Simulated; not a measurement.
# W8Zr4, PBE: a self-consistent calculation at fixed positions

Program: an electronic-structure code (development build), plane waves with its own PAW datasets. The cell is a slab in vacuum. It was generated, and needn't be a real material.

## Input

Lengths are in Å, energies in eV and positions fractional. Keys for the starting density, mixing and convergence are left out.

```yaml
crystal:
  lattice:
    - [5.427736, 0.0, 0.0]
    - [-2.709874, -4.695947, 0.0]
    - [0.0, 0.0, 25.33939892]
  atoms:
    - { symbol: W, position: [0.707166, 0.829287, 0.42496784] }
    - { symbol: W, position: [0.366453, 0.174109, 0.60227303] }
    - { symbol: W, position: [0.208523, 0.828317, 0.42236581] }
    - { symbol: W, position: [0.851188, 0.133732, 0.60064895] }
    - { symbol: W, position: [0.199519, 0.301262, 0.42089811] }
    - { symbol: W, position: [0.856002, 0.618467, 0.59562873] }
    - { symbol: W, position: [0.378332, 0.642125, 0.335446] }
    - { symbol: W, position: [0.065999, 0.005919, 0.51084181] }
    - { symbol: Zr, position: [0.675328, 0.326889, 0.48770804] }
    - { symbol: Zr, position: [0.385069, 0.654755, 0.664554] }
    - { symbol: Zr, position: [0.674969, 0.303405, 0.35671997] }
    - { symbol: Zr, position: [0.3982, 0.639513, 0.54202806] }
kpoints:
  mp_grid: { grid: [4, 4, 1], shift: [0.0, 0.0, 0.0] }
magnetization:
  spin_polarized: false
scf:
  occupations: { method: fermi_dirac }
  lower_state_search: "off"
hamiltonian:
  pseudopotentials: { kind: paw }
  xc: pbe
efield:
  axis: 3
  dipole_correction: true
  amplitude: -0.173
basis:
  ecutwfc: 420
```

## Result

- Free energy: -99804.1508 eV per cell, -8317.0126 eV per atom (its zero depends on the PAW datasets)
- Energy extrapolated to zero smearing: -99803.9117 eV per cell
- Valence electrons: 160
- k-points at the start of the run: 10
- Spin: not polarised

Electrons near each atom are the smooth valence density's integral over a sphere (radii in Å: W 1.40, Zr 1.40). The spheres may overlap, only waves up to 11 Å⁻¹ are summed, and the values aren't ionic charges.

| Atom | Electrons |
|---|---|
| W 1 | 12.53 |
| W 2 | 12.55 |
| W 3 | 12.55 |
| W 4 | 12.48 |
| W 5 | 12.61 |
| W 6 | 12.54 |
| W 7 | 12.29 |
| W 8 | 12.55 |
| Zr 9 | 9.98 |
| Zr 10 | 9.89 |
| Zr 11 | 9.89 |
| Zr 12 | 10.02 |

Long-wave Fourier components of the smooth valence density, as its integral over the cell times exp(-iG·r), in electrons:

| h k l | d, Å | Re | Im |
|---|---|---|---|
| 0 0 1 | 25.339 | -128 | -2.91 |
| 0 0 2 | 12.670 | 55.7 | 2.03 |
| 0 0 3 | 8.447 | 9.83 | 1.57 |
| 0 0 4 | 6.335 | -37.0 | -2.85 |
| 0 0 5 | 5.068 | 30.1 | -1.43 |
| 1 0 0 | 4.701 | -10.1 | -7.98 |
| 1 -1 0 | 4.698 | 8.30 | 6.67 |
| 0 1 0 | 4.696 | -2.37 | 4.05 |
| 1 0 1 | 4.622 | -0.07 | 9.43 |
| 1 0 -1 | 4.622 | 6.23 | -0.06 |
| 1 -1 1 | 4.619 | -6.87 | 2.46 |
| 1 -1 -1 | 4.619 | -12.9 | -3.91 |
| 0 1 1 | 4.617 | -0.20 | 2.02 |
| 0 1 -1 | 4.617 | -5.00 | -3.70 |

This state isn't known to be the ground state.
